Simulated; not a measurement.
# Rh2O4, r2SCAN: a self-consistent calculation at fixed positions

Program: an electronic-structure code (development build), plane waves with its own PAW datasets. The cell is a known structure type with other elements put in, at an estimated volume. It was generated, and needn't be a real material.

## Input

Lengths are in Å, energies in eV and positions fractional. Keys for the starting density, mixing and convergence are left out.

```yaml
crystal:
  lattice:
    - [4.54171723, 0.0, 0.0]
    - [0.0, 4.54171723, 0.0]
    - [0.0, 0.0, 2.98550544]
  atoms:
    - { symbol: Rh, position: [0.0, 0.0, 0.0], spin: 5.0 }
    - { symbol: Rh, position: [0.5, 0.5, 0.5], spin: -5.0 }
    - { symbol: O, position: [0.304, 0.304, 0.0] }
    - { symbol: O, position: [0.696, 0.696, 0.0] }
    - { symbol: O, position: [0.804, 0.196, 0.5] }
    - { symbol: O, position: [0.196, 0.804, 0.5] }
kpoints:
  mp_grid: { grid: [4, 4, 6], shift: [0.0, 0.0, 0.0] }
magnetization:
  spin_polarized: true
scf:
  occupations: { method: fermi_dirac, width: 0.02 }
hamiltonian:
  pseudopotentials: { kind: paw }
  xc: r2scan
basis:
  ecutwfc: 500
```

## Result

- Free energy: -15100.1227 eV per cell, -2516.6871 eV per atom (its zero depends on the PAW datasets)
- Energy extrapolated to zero smearing: -15100.1210 eV per cell
- Valence electrons: 58
- k-points at the start of the run: 28
- Spin: collinear
- Total spin moment of the cell: about -1.2 μB

Electrons near each atom are the smooth valence density's integral over a sphere (radii in Å: Rh 1.40, O 0.95). The spheres may overlap, only waves up to 11 Å⁻¹ are summed, and the values aren't ionic charges. The spin moments are the program's own, from other spheres that don't overlap.

| Atom | Electrons | Spin moment, μB |
|---|---|---|
| Rh 1 | 17.07 | -0.27 |
| Rh 2 | 17.07 | -0.27 |
| O 3 | 5.76 | -0.12 |
| O 4 | 5.76 | -0.12 |
| O 5 | 5.76 | -0.12 |
| O 6 | 5.76 | -0.12 |

Long-wave Fourier components of the smooth valence density, as its integral over the cell times exp(-iG·r), in electrons:

| h k l | d, Å | Re | Im |
|---|---|---|---|
| 1 1 0 | 3.212 | 24.0 | 0.00 |
| 1 -1 0 | 3.212 | 24.0 | 0.00 |
| 0 1 1 | 2.495 | 12.6 | 0.00 |
| 0 1 -1 | 2.495 | 12.6 | 0.00 |
| 1 0 1 | 2.495 | 12.6 | 0.00 |
| 1 0 -1 | 2.495 | 12.6 | 0.00 |
| 0 2 0 | 2.271 | 5.07 | 0.00 |
| 2 0 0 | 2.271 | 5.07 | 0.00 |
| 1 1 1 | 2.187 | -11.9 | 0.00 |
| 1 1 -1 | 2.187 | -11.9 | 0.00 |
| 1 -1 1 | 2.187 | 11.9 | 0.00 |
| 1 -1 -1 | 2.187 | 11.9 | 0.00 |
| 1 2 0 | 2.031 | 7.32 | 0.00 |
| 1 -2 0 | 2.031 | -7.32 | 0.00 |

This state isn't known to be the ground state.
